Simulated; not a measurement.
# O3VCu, PBE +U: a self-consistent calculation at fixed positions

Program: an electronic-structure code (development build), plane waves with its own PAW datasets. The cell is strained, with displaced atoms. It was generated, and needn't be a real material.

## Input

Lengths are in Å, energies in eV and positions fractional. Keys for the starting density, mixing and convergence are left out.

```yaml
crystal:
  lattice:
    - [4.702504, 0.013504, -0.029316]
    - [2.262002, 4.765015, 0.003377]
    - [-2.300494, 1.132713, 4.094112]
  atoms:
    - { symbol: O, position: [0.35109, 0.230913, 0.972483] }
    - { symbol: V, position: [0.185139, 0.967117, 0.835384] }
    - { symbol: O, position: [0.990409, 0.774602, 0.546301] }
    - { symbol: O, position: [0.275156, 0.756237, 0.199301] }
    - { symbol: Cu, position: [0.230995, 0.415472, 0.372969] }
kpoints:
  mp_grid: { grid: [5, 4, 5], shift: [0.0, 0.5, 0.0] }
magnetization:
  spin_polarized: true
scf:
  occupations: { method: methfessel_paxton, width: 0.0427 }
hamiltonian:
  pseudopotentials: { kind: paw }
  xc: pbe
  hubbard:
    projectors: all-electron-ortho-atomic
    sites:
      - { species: Cu, l: d, u_eff: 3.85 }
      - { species: V, l: d, u_eff: 3.61 }
basis:
  ecutwfc: 420
```

## Result

- Free energy: -11231.4836 eV per cell, -2246.2967 eV per atom (its zero depends on the PAW datasets)
- Energy extrapolated to zero smearing: -11231.4835 eV per cell
- Valence electrons: 50
- k-points at the start of the run: 50
- Spin: collinear
- Total spin moment of the cell: about 0.0 μB

Electrons near each atom are the smooth valence density's integral over a sphere (radii in Å: O 0.95, V 1.40, Cu 1.40). The spheres may overlap, only waves up to 11 Å⁻¹ are summed, and the values aren't ionic charges. The spin moments are the program's own, from other spheres that don't overlap.

| Atom | Electrons | Spin moment, μB |
|---|---|---|
| O 1 | 5.48 | -0.30 |
| V 2 | 12.75 | 1.03 |
| O 3 | 5.48 | -0.48 |
| O 4 | 5.50 | -0.44 |
| Cu 5 | 18.03 | -0.23 |

Long-wave Fourier components of the smooth valence density, as the integral over the cell of the density times exp(-iG·r), in electrons:

| h k l | d, Å | Re | Im |
|---|---|---|---|
| 0 1 0 | 4.578 | -2.71 | -0.93 |
| 0 0 1 | 4.075 | -4.44 | -5.79 |
| 1 0 -1 | 3.933 | 0.48 | -3.02 |
| 1 1 0 | 3.917 | -3.15 | 11.6 |
| 1 0 0 | 3.579 | 6.63 | -32.2 |
| 0 1 1 | 3.565 | 10.7 | 15.7 |
| 1 1 -1 | 3.514 | -6.27 | -20.9 |
| 0 1 -1 | 2.700 | 15.1 | -16.0 |
| 1 -1 -1 | 2.638 | -19.6 | -13.2 |
| 1 2 0 | 2.602 | 16.6 | -1.49 |
| 1 1 1 | 2.427 | 15.4 | -6.98 |
| 1 0 -2 | 2.414 | -17.4 | 2.12 |
| 2 1 -1 | 2.351 | -12.5 | -4.39 |
| 1 -1 0 | 2.316 | 6.28 | -0.39 |

This state isn't known to be the ground state.
